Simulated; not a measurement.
# Tm2Hg2, PBE: a self-consistent calculation at fixed positions

Program: an electronic-structure code (development build), plane waves with its own PAW datasets. The cell matches entry 1523867 of the Crystallography Open Database, at 0.985 times its volume per atom.

## Input

Lengths are in Å, energies in eV and positions fractional. Keys for the starting density, mixing and convergence are left out.

```yaml
crystal:
  lattice:
    - [3.61346303, 0.0, 0.0]
    - [0.0, 3.61346303, 0.0]
    - [0.0, 0.0, 7.22692606]
  atoms:
    - { symbol: Tm, position: [0.5, 0.5, 0.25] }
    - { symbol: Tm, position: [0.5, 0.5, 0.75] }
    - { symbol: Hg, position: [0.0, 0.0, 0.0] }
    - { symbol: Hg, position: [0.0, 0.0, 0.5] }
kpoints:
  mp_grid: { grid: [5, 5, 3], shift: [0.5, 0.5, 0.0] }
magnetization:
  spin_polarized: true
scf:
  occupations: { method: fermi_dirac }
hamiltonian:
  pseudopotentials: { kind: paw }
  xc: pbe
basis:
  ecutwfc: 420
```

## Result

- Free energy: -53452.3191 eV per cell, -13363.0798 eV per atom (its zero depends on the PAW datasets)
- Energy extrapolated to zero smearing: -53452.1005 eV per cell
- Valence electrons: 86
- k-points at the start of the run: 38 (the crystal's symmetry wasn't imposed)
- Spin: collinear
- Total spin moment of the cell: about 2.6 μB

Electrons near each atom are the smooth valence density's integral over a sphere (radii in Å: Tm 1.40, Hg 1.40). The spheres may overlap, only waves up to 11 Å⁻¹ are summed, and the values aren't ionic charges. The spin moments are the program's own, from other spheres that don't overlap.

| Atom | Electrons | Spin moment, μB |
|---|---|---|
| Tm 1 | 20.86 | 1.32 |
| Tm 2 | 20.86 | 1.32 |
| Hg 3 | 18.84 | -0.01 |
| Hg 4 | 18.84 | -0.01 |

Long-wave Fourier components of the smooth valence density, as its integral over the cell times exp(-iG·r), in electrons:

| h k l | d, Å | Re | Im |
|---|---|---|---|
| 0 0 2 | 3.614 | -5.99 | 0.00 |
| 0 1 0 | 3.614 | -5.98 | 0.00 |
| 1 0 0 | 3.614 | -5.98 | 0.00 |
| 0 1 2 | 2.555 | 49.8 | 0.00 |
| 0 1 -2 | 2.555 | 49.8 | 0.00 |
| 1 0 2 | 2.555 | 49.8 | 0.00 |
| 1 0 -2 | 2.555 | 49.8 | 0.00 |
| 1 1 0 | 2.555 | 49.8 | 0.00 |
| 1 -1 0 | 2.555 | 49.8 | 0.00 |
| 1 1 2 | 2.086 | -7.99 | 0.00 |
| 1 1 -2 | 2.086 | -7.99 | 0.00 |
| 1 -1 2 | 2.086 | -7.99 | 0.00 |
| 1 -1 -2 | 2.086 | -7.99 | 0.00 |
| 0 0 4 | 1.807 | 33.8 | 0.00 |

This state isn't known to be the ground state. An open f shell has many self-consistent states, and a run often ends in a higher one.
